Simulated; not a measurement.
# S2LuRb, PBE: a self-consistent calculation at fixed positions

Program: an electronic-structure code (development build), plane waves with its own PAW datasets. The cell is a known structure type with other elements put in, then strained and with its atoms displaced. It was generated, and needn't be a real material.

## Input

Lengths are in Å, energies in eV and positions fractional. Keys for the starting density, mixing and convergence are left out.

```yaml
crystal:
  lattice:
    - [4.001583, 0.03589, -0.082505]
    - [-1.969709, 3.327797, 0.048921]
    - [-0.177989, -2.213612, 7.32481]
  atoms:
    - { symbol: S, position: [0.274918, 0.479977, 0.668944] }
    - { symbol: S, position: [0.79115, 0.568238, 0.297729] }
    - { symbol: Lu, position: [0.496505, 0.046569, 0.513414] }
    - { symbol: Rb, position: [0.050654, 0.008101, 0.022602] }
kpoints:
  mp_grid: { grid: [5, 6, 3], shift: [0.5, 0.0, 0.5] }
magnetization:
  spin_polarized: false
scf:
  occupations: { method: fermi_dirac }
  lower_state_search: "off"
hamiltonian:
  pseudopotentials: { kind: paw }
  xc: pbe
basis:
  ecutwfc: 420
```

## Result

- Free energy: -19810.4680 eV per cell, -4952.6170 eV per atom (its zero depends on the PAW datasets)
- Energy extrapolated to zero smearing: -19810.4680 eV per cell
- Valence electrons: 46
- k-points at the start of the run: 46
- Spin: not polarised

Electrons near each atom are the smooth valence density's integral over a sphere (radii in Å: S 1.32, Lu 1.40, Rb 1.40). The spheres may overlap, only waves up to 11 Å⁻¹ are summed, and the values aren't ionic charges.

| Atom | Electrons |
|---|---|
| S 1 | 5.57 |
| S 2 | 5.44 |
| Lu 3 | 23.02 |
| Rb 4 | 7.53 |

Long-wave Fourier components of the smooth valence density, as its integral over the cell times exp(-iG·r), in electrons:

| h k l | d, Å | Re | Im |
|---|---|---|---|
| 0 0 1 | 7.325 | -19.6 | 0.36 |
| 0 0 2 | 3.663 | 18.8 | -5.66 |
| 1 0 0 | 3.401 | -13.4 | -2.00 |
| 1 -1 0 | 3.384 | -11.2 | -7.03 |
| 1 0 -1 | 3.333 | 17.0 | 2.97 |
| 0 1 -1 | 3.305 | -12.2 | 3.95 |
| 1 -1 1 | 3.217 | 15.6 | 2.01 |
| 0 1 0 | 3.205 | 15.8 | -4.49 |
| 1 -1 -1 | 2.945 | 23.9 | 5.35 |
| 1 0 1 | 2.884 | 24.9 | -3.25 |
| 0 1 -2 | 2.851 | 24.3 | -2.71 |
| 1 0 -2 | 2.765 | -9.44 | -4.58 |
| 0 1 1 | 2.669 | -8.71 | 5.11 |
| 1 -1 2 | 2.643 | -10.5 | -3.79 |

This state isn't known to be the ground state.
